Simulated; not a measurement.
# Ag3Yb, r2SCAN: a self-consistent calculation at fixed positions

Program: an electronic-structure code (development build), plane waves with its own PAW datasets. The cell is a known structure type with other elements put in, at an estimated volume. It was generated, and needn't be a real material.

## Input

Lengths are in Å, energies in eV and positions fractional. Keys for the starting density, mixing and convergence are left out.

```yaml
crystal:
  lattice:
    - [0.0, 3.454461, 3.454461]
    - [3.454461, 0.0, 3.454461]
    - [3.454461, 3.454461, 0.0]
  atoms:
    - { symbol: Ag, position: [0.25, 0.25, 0.25] }
    - { symbol: Ag, position: [0.75, 0.75, 0.75] }
    - { symbol: Yb, position: [0.0, 0.0, 0.0] }
    - { symbol: Ag, position: [0.5, 0.5, 0.5] }
kpoints:
  mp_grid: { grid: [5, 5, 5], shift: [0.0, 0.0, 0.0] }
magnetization:
  spin_polarized: false
scf:
  occupations: { method: cold, width: 0.1341 }
hamiltonian:
  pseudopotentials: { kind: paw }
  xc: r2scan
basis:
  ecutwfc: 500
```

## Result

- Free energy: -36618.3346 eV per cell, -9154.5836 eV per atom (its zero depends on the PAW datasets)
- Energy extrapolated to zero smearing: -36618.3801 eV per cell
- Valence electrons: 81
- k-points at the start of the run: 10
- Spin: not polarised

Electrons near each atom are the smooth valence density's integral over a sphere (radii in Å: Ag 1.40, Yb 1.40). The spheres may overlap, only waves up to 11 Å⁻¹ are summed, and the values aren't ionic charges.

| Atom | Electrons |
|---|---|
| Ag 1 | 18.10 |
| Ag 2 | 18.10 |
| Yb 3 | 22.05 |
| Ag 4 | 18.04 |

Long-wave Fourier components of the smooth valence density, as its integral over the cell times exp(-iG·r), in electrons:

| h k l | d, Å | Re | Im |
|---|---|---|---|
| 0 1 0 | 3.989 | 3.94 | 0.00 |
| 1 0 0 | 3.989 | 3.94 | 0.00 |
| 0 0 1 | 3.989 | 3.94 | 0.00 |
| 1 1 1 | 3.989 | 3.94 | 0.00 |
| 0 1 1 | 3.454 | 3.86 | 0.00 |
| 1 0 1 | 3.454 | 3.86 | 0.00 |
| 1 1 0 | 3.454 | 3.86 | 0.00 |
| 1 -1 0 | 2.443 | 46.0 | 0.00 |
| 0 1 -1 | 2.443 | 46.0 | 0.00 |
| 1 0 -1 | 2.443 | 46.0 | 0.00 |
| 1 1 2 | 2.443 | 46.0 | 0.00 |
| 1 2 1 | 2.443 | 46.0 | 0.00 |
| 2 1 1 | 2.443 | 46.0 | 0.00 |
| 1 -1 1 | 2.083 | 3.66 | 0.00 |

This state isn't known to be the ground state.
